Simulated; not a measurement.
# HgO2K2, PBE0: a self-consistent calculation at fixed positions

Program: an electronic-structure code (development build), plane waves with its own PAW datasets. The cell is strained, with displaced atoms. It was generated, and needn't be a real material.

## Input

Lengths are in Å, energies in eV and positions fractional. Keys for the starting density, mixing and convergence are left out.

```yaml
crystal:
  lattice:
    - [0.134569, 4.025276, -0.022023]
    - [3.937499, 0.134569, 0.056105]
    - [1.936033, 2.119176, -6.965808]
  atoms:
    - { symbol: Hg, position: [0.972367, 0.989478, 0.028112] }
    - { symbol: O, position: [0.185989, 0.16539, 0.721616] }
    - { symbol: O, position: [0.867509, 0.822626, 0.275621] }
    - { symbol: K, position: [0.383893, 0.402426, 0.313726] }
    - { symbol: K, position: [0.717502, 0.706892, 0.645899] }
kpoints:
  mp_grid: { grid: [3, 3, 2], shift: [0, 0, 0] }
magnetization:
  spin_polarized: false
scf:
  occupations: { method: fermi_dirac }
hamiltonian:
  pseudopotentials: { kind: paw }
  xc: pbe0
basis:
  ecutwfc: 420
```

## Result

The hybrid ran on the mesh above. Its free energy and density were then corrected to a 5×5×3 mesh, by adding the change that a PBE run showed between the two meshes.

- Free energy: -18025.0088 eV per cell, -3605.0018 eV per atom (its zero depends on the PAW datasets)
- Valence electrons: 50
- k-points at the start of the run: 10
- Spin: not polarised

Electrons near each atom are the smooth valence density's integral over a sphere (radii in Å: Hg 1.40, O 0.95, K 1.40). The spheres may overlap, only waves up to 11 Å⁻¹ are summed, and the values aren't ionic charges.

| Atom | Electrons |
|---|---|
| Hg 1 | 19.18 |
| O 2 | 5.53 |
| O 3 | 5.85 |
| K 4 | 7.89 |
| K 5 | 7.86 |

Long-wave Fourier components of the smooth valence density, as the integral over the cell of the density times exp(-iG·r), in electrons:

| h k l | d, Å | Re | Im |
|---|---|---|---|
| 0 0 1 | 6.980 | 7.92 | -4.02 |
| 1 0 1 | 3.874 | 16.5 | -0.10 |
| 1 0 0 | 3.849 | 14.3 | 3.52 |
| 0 1 0 | 3.812 | 13.0 | 3.49 |
| 0 1 1 | 3.754 | 17.7 | -0.16 |
| 0 0 2 | 3.490 | -2.09 | -6.39 |
| 1 0 2 | 3.060 | 15.5 | -1.80 |
| 0 1 -1 | 3.046 | 12.6 | -1.90 |
| 1 0 -1 | 3.023 | 12.6 | 1.38 |
| 0 1 2 | 2.960 | 15.1 | -4.74 |
| 1 1 1 | 2.910 | 28.8 | -5.22 |
| 1 -1 0 | 2.719 | 28.6 | -0.26 |
| 1 1 0 | 2.698 | 3.86 | 5.64 |
| 1 1 2 | 2.674 | 7.60 | 0.60 |

This state isn't known to be the ground state.
